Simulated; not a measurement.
# Sn2Mn2Pd4, r2SCAN with spin-orbit coupling: a self-consistent calculation at fixed positions

Program: an electronic-structure code (development build), plane waves with its own PAW datasets. The cell is strained, with displaced atoms. It was generated, and needn't be a real material.

## Input

Lengths are in Å, energies in eV and positions fractional. Keys for the starting density, mixing and convergence are left out.

```yaml
crystal:
  lattice:
    - [-3.124102, 6.189461, 3.123014]
    - [3.072378, 0.000304, 3.070683]
    - [3.067206, 3.063545, 0.005475]
  atoms:
    - { symbol: Sn, position: [0.259031, 0.772386, 0.489075] }
    - { symbol: Sn, position: [0.755733, 0.253859, 0.519397] }
    - { symbol: Mn, position: [0.999998, 0.016114, 0.984968] }
    - { symbol: Mn, position: [0.513895, 0.519439, 0.980486] }
    - { symbol: Pd, position: [0.13078, 0.329992, 0.244963] }
    - { symbol: Pd, position: [0.624462, 0.886866, 0.235681] }
    - { symbol: Pd, position: [0.37738, 0.132963, 0.78588] }
    - { symbol: Pd, position: [0.879214, 0.615344, 0.745753] }
kpoints:
  mp_grid: { grid: [3, 5, 5], shift: [0.5, 0.0, 0.5] }
magnetization:
  noncollinear: true
  spin_orbit: true
scf:
  occupations: { method: fermi_dirac }
hamiltonian:
  pseudopotentials: { kind: paw_fr }
  xc: r2scan
basis:
  ecutwfc: 500
```

## Result

- Free energy: -47774.0386 eV per cell, -5971.7548 eV per atom (its zero depends on the PAW datasets)
- Energy extrapolated to zero smearing: -47773.8090 eV per cell
- Valence electrons: 130
- k-points at the start of the run: 38
- Spin: spinor wavefunctions, with every site's spin moment under 0.01 μB

Electrons near each atom are the smooth valence density's integral over a sphere (radii in Å: Sn 1.40, Mn 1.40, Pd 1.40). The spheres may overlap, only waves up to 11 Å⁻¹ are summed, and the values aren't ionic charges.

| Atom | Electrons |
|---|---|
| Sn 1 | 12.63 |
| Sn 2 | 12.57 |
| Mn 3 | 14.53 |
| Mn 4 | 14.53 |
| Pd 5 | 17.64 |
| Pd 6 | 17.65 |
| Pd 7 | 17.64 |
| Pd 8 | 17.63 |

Long-wave Fourier components of the smooth valence density, as the integral over the cell of the density times exp(-iG·r), in electrons:

| h k l | d, Å | Re | Im |
|---|---|---|---|
| 1 0 0 | 7.179 | -0.55 | 0.63 |
| 0 1 1 | 3.704 | 1.48 | -7.18 |
| 0 1 0 | 3.702 | 3.82 | -3.92 |
| 1 0 1 | 3.696 | -5.19 | -0.29 |
| 2 0 0 | 3.590 | 4.41 | -0.25 |
| 1 1 1 | 3.550 | -2.32 | 1.88 |
| 1 -1 0 | 3.549 | 6.69 | 0.24 |
| 0 0 1 | 3.541 | 8.44 | 2.70 |
| 1 -1 -1 | 3.083 | -8.74 | 2.73 |
| 1 1 0 | 3.081 | -9.90 | -7.18 |
| 2 0 1 | 3.079 | -9.62 | 1.15 |
| 2 -1 0 | 2.833 | 1.20 | -3.32 |
| 2 1 1 | 2.833 | 0.97 | 5.51 |
| 1 0 -1 | 2.828 | -0.23 | -0.96 |

A later search on this cell and these settings reached a lower state, so the state above isn't the ground state.
